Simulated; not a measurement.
# HgGe2S4, PBE: a self-consistent calculation at fixed positions

Program: an electronic-structure code (development build), plane waves with its own PAW datasets. The cell is a known structure type with other elements put in, at an estimated volume. It was generated, and needn't be a real material.

## Input

Lengths are in Å, energies in eV and positions fractional. Keys for the starting density, mixing and convergence are left out.

```yaml
crystal:
  lattice:
    - [0.0, 5.536733, 0.0]
    - [5.536733, 0.0, 0.0]
    - [2.768367, 2.768367, -5.143879]
  atoms:
    - { symbol: Hg, position: [0.0, 0.0, 0.0] }
    - { symbol: Ge, position: [0.5, 0.5, 0.0] }
    - { symbol: Ge, position: [0.75, 0.25, 0.5] }
    - { symbol: S, position: [0.4049, 0.4092, 0.7252] }
    - { symbol: S, position: [0.5908, 0.1301, 0.2748] }
    - { symbol: S, position: [0.8699, 0.8656, 0.7252] }
    - { symbol: S, position: [0.1344, 0.5951, 0.2748] }
kpoints:
  mp_grid: { grid: [4, 4, 4], shift: [0.0, 0.0, 0.5] }
magnetization:
  spin_polarized: false
scf:
  occupations: { method: fermi_dirac, width: 0.0653 }
  lower_state_search: "off"
hamiltonian:
  pseudopotentials: { kind: paw }
  xc: pbe
basis:
  ecutwfc: 420
```

## Result

- Free energy: -26011.4483 eV per cell, -3715.9212 eV per atom (its zero depends on the PAW datasets)
- Energy extrapolated to zero smearing: -26011.4175 eV per cell
- Valence electrons: 72
- k-points at the start of the run: 12
- Spin: not polarised

Electrons near each atom are the smooth valence density's integral over a sphere (radii in Å: Hg 1.40, Ge 1.40, S 1.32). The spheres may overlap, only waves up to 11 Å⁻¹ are summed, and the values aren't ionic charges.

| Atom | Electrons |
|---|---|
| Hg 1 | 18.64 |
| Ge 2 | 13.21 |
| Ge 3 | 13.21 |
| S 4 | 5.39 |
| S 5 | 5.39 |
| S 6 | 5.39 |
| S 7 | 5.39 |

Long-wave Fourier components of the smooth valence density, as its integral over the cell times exp(-iG·r), in electrons:

| h k l | d, Å | Re | Im |
|---|---|---|---|
| 0 0 1 | 5.144 | 13.9 | 0.00 |
| 0 1 0 | 4.875 | 3.26 | -11.5 |
| 1 0 0 | 4.875 | 3.26 | 11.5 |
| 0 1 1 | 4.875 | 3.26 | 11.5 |
| 1 0 1 | 4.875 | 3.26 | -11.5 |
| 1 1 1 | 3.915 | 15.0 | 0.00 |
| 1 -1 0 | 3.915 | 15.0 | 0.00 |
| 1 1 0 | 3.115 | 32.4 | 10.9 |
| 1 1 2 | 3.115 | 32.4 | -10.9 |
| 1 -1 1 | 3.115 | 32.4 | 10.9 |
| 1 -1 -1 | 3.115 | 32.4 | -10.9 |
| 0 1 -1 | 2.915 | 3.82 | 9.39 |
| 1 0 -1 | 2.915 | 3.82 | -9.39 |
| 0 1 2 | 2.915 | 3.82 | -9.39 |

This state isn't known to be the ground state.
